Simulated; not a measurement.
# Cr4P2O8, a composed functional: a self-consistent calculation at fixed positions

Program: an electronic-structure code (development build), plane waves with its own PAW datasets. The cell is a known structure type with other elements put in, at an estimated volume. It was generated, and needn't be a real material.

## Input

Lengths are in Å, energies in eV and positions fractional. Keys for the starting density, mixing and convergence are left out.

```yaml
crystal:
  lattice:
    - [0.0, 4.10518172, 4.10518172]
    - [4.10518172, 0.0, 4.10518172]
    - [4.10518172, 4.10518172, 0.0]
  atoms:
    - { symbol: Cr, position: [0.625, 0.625, 0.625] }
    - { symbol: Cr, position: [0.125, 0.625, 0.625] }
    - { symbol: Cr, position: [0.625, 0.625, 0.125] }
    - { symbol: Cr, position: [0.625, 0.125, 0.625] }
    - { symbol: P, position: [0.0, 0.0, 0.0] }
    - { symbol: P, position: [0.25, 0.25, 0.25] }
    - { symbol: O, position: [0.3689, 0.3689, 0.3689] }
    - { symbol: O, position: [0.3567, 0.8811, 0.8811] }
    - { symbol: O, position: [0.3689, 0.3689, 0.8933] }
    - { symbol: O, position: [0.8811, 0.3567, 0.8811] }
    - { symbol: O, position: [0.8933, 0.3689, 0.3689] }
    - { symbol: O, position: [0.8811, 0.8811, 0.8811] }
    - { symbol: O, position: [0.3689, 0.8933, 0.3689] }
    - { symbol: O, position: [0.8811, 0.8811, 0.3567] }
kpoints:
  mp_grid: { grid: [4, 4, 4], shift: [0.0, 0.0, 0.0] }
magnetization:
  spin_polarized: false
scf:
  occupations: { method: gaussian, width: 0.0455 }
  lower_state_search: "off"
hamiltonian:
  pseudopotentials: { kind: paw }
  xc:
    exchange: { pbe: { weight: 1.0, kappa: 1.249, mu: 0.2507 } }
    correlation: lyp
basis:
  ecutwfc: 420
```

## Result

- Free energy: -19671.9656 eV per cell, -1405.1404 eV per atom (its zero depends on the PAW datasets)
- Energy extrapolated to zero smearing: -19671.9558 eV per cell
- Valence electrons: 114
- k-points at the start of the run: 8
- Spin: not polarised

Electrons near each atom are the smooth valence density's integral over a sphere (radii in Å: Cr 1.40, P 1.39, O 0.95). The spheres may overlap, only waves up to 11 Å⁻¹ are summed, and the values aren't ionic charges.

| Atom | Electrons |
|---|---|
| Cr 1 | 13.66 |
| Cr 2 | 13.66 |
| Cr 3 | 13.66 |
| Cr 4 | 13.66 |
| P 5 | 7.10 |
| P 6 | 7.10 |
| O 7 | 5.83 |
| O 8 | 5.83 |
| O 9 | 5.83 |
| O 10 | 5.83 |
| O 11 | 5.83 |
| O 12 | 5.83 |
| O 13 | 5.83 |
| O 14 | 5.83 |

Long-wave Fourier components of the smooth valence density, as its integral over the cell times exp(-iG·r), in electrons:

| h k l | d, Å | Re | Im |
|---|---|---|---|
| 0 0 1 | 4.740 | -11.8 | 11.8 |
| 0 1 0 | 4.740 | -11.8 | 11.8 |
| 1 0 0 | 4.740 | -11.8 | 11.8 |
| 1 1 1 | 4.740 | -11.8 | -11.8 |
| 0 1 -1 | 2.903 | 3.10 | 0.00 |
| 1 0 -1 | 2.903 | 3.10 | 0.00 |
| 1 1 2 | 2.903 | 3.10 | 0.00 |
| 1 2 1 | 2.903 | 3.10 | 0.00 |
| 1 -1 0 | 2.903 | 3.10 | 0.00 |
| 2 1 1 | 2.903 | 3.10 | 0.00 |
| 0 1 2 | 2.475 | 12.9 | 12.9 |
| 0 2 1 | 2.475 | 12.9 | 12.9 |
| 1 0 2 | 2.475 | 12.9 | 12.9 |
| 1 2 2 | 2.475 | 12.9 | -12.9 |

This state isn't known to be the ground state.
